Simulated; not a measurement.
# YBr6LiCs2, r2SCAN with spin-orbit coupling: a self-consistent calculation at fixed positions

Program: an electronic-structure code (development build), plane waves with its own PAW datasets. The cell is a known structure type with other elements put in, then strained and with its atoms displaced. It was generated, and needn't be a real material.

## Input

Lengths are in Å, energies in eV and positions fractional. Keys for the starting density, mixing and convergence are left out.

```yaml
crystal:
  lattice:
    - [0.011059, 5.24167, 5.45133]
    - [5.510036, -0.092121, 5.55451]
    - [5.493473, 5.328288, -0.075558]
  atoms:
    - { symbol: "Y", position: [0.990661, 0.0127, 0.008665] }
    - { symbol: Br, position: [0.744956, 0.25529, 0.255939] }
    - { symbol: Br, position: [0.253402, 0.747679, 0.249287] }
    - { symbol: Br, position: [0.245124, 0.764014, 0.760124] }
    - { symbol: Br, position: [0.750591, 0.257498, 0.752232] }
    - { symbol: Br, position: [0.242294, 0.261631, 0.75675] }
    - { symbol: Br, position: [0.752765, 0.742769, 0.242] }
    - { symbol: Li, position: [0.503723, 0.487702, 0.492] }
    - { symbol: Cs, position: [0.255834, 0.245004, 0.262912] }
    - { symbol: Cs, position: [0.757382, 0.739669, 0.753045] }
kpoints:
  mp_grid: { grid: [3, 3, 3], shift: [0.5, 0.5, 0.5] }
magnetization:
  noncollinear: true
  spin_orbit: true
scf:
  occupations: { method: fermi_dirac }
hamiltonian:
  pseudopotentials: { kind: paw_fr }
  xc: r2scan
basis:
  ecutwfc: 500
```

## Result

- Free energy: -32163.6205 eV per cell, -3216.3621 eV per atom (its zero depends on the PAW datasets)
- Energy extrapolated to zero smearing: -32163.6205 eV per cell
- Valence electrons: 74
- k-points at the start of the run: 14
- Spin: spinor wavefunctions, with every site's spin moment under 0.01 μB

Electrons near each atom are the smooth valence density's integral over a sphere (radii in Å: Y 1.40, Br 1.40, Li 1.40, Cs 1.40). The spheres may overlap, only waves up to 11 Å⁻¹ are summed, and the values aren't ionic charges.

| Atom | Electrons |
|---|---|
| Y 1 | 8.85 |
| Br 2 | 6.19 |
| Br 3 | 6.18 |
| Br 4 | 6.16 |
| Br 5 | 6.19 |
| Br 6 | 6.16 |
| Br 7 | 6.15 |
| Li 8 | 2.53 |
| Cs 9 | 6.68 |
| Cs 10 | 6.68 |

Long-wave Fourier components of the smooth valence density, as the integral over the cell of the density times exp(-iG·r), in electrons:

| h k l | d, Å | Re | Im |
|---|---|---|---|
| 0 1 0 | 6.379 | 5.38 | -0.85 |
| 0 0 1 | 6.354 | 6.73 | -0.56 |
| 1 1 1 | 6.235 | 6.85 | -0.94 |
| 1 0 0 | 6.219 | 6.62 | 0.54 |
| 1 1 0 | 5.538 | 9.14 | -0.79 |
| 0 1 1 | 5.496 | 9.09 | 0.11 |
| 1 0 1 | 5.329 | 9.14 | 1.41 |
| 1 2 1 | 3.911 | 9.19 | 0.23 |
| 0 1 -1 | 3.905 | 9.12 | 0.93 |
| 1 0 -1 | 3.892 | 9.15 | -0.19 |
| 1 -1 0 | 3.828 | 8.91 | -0.65 |
| 1 1 2 | 3.824 | 8.92 | 0.14 |
| 2 1 1 | 3.778 | 8.89 | -0.87 |
| 1 2 0 | 3.361 | 4.78 | -0.88 |

This state isn't known to be the ground state.
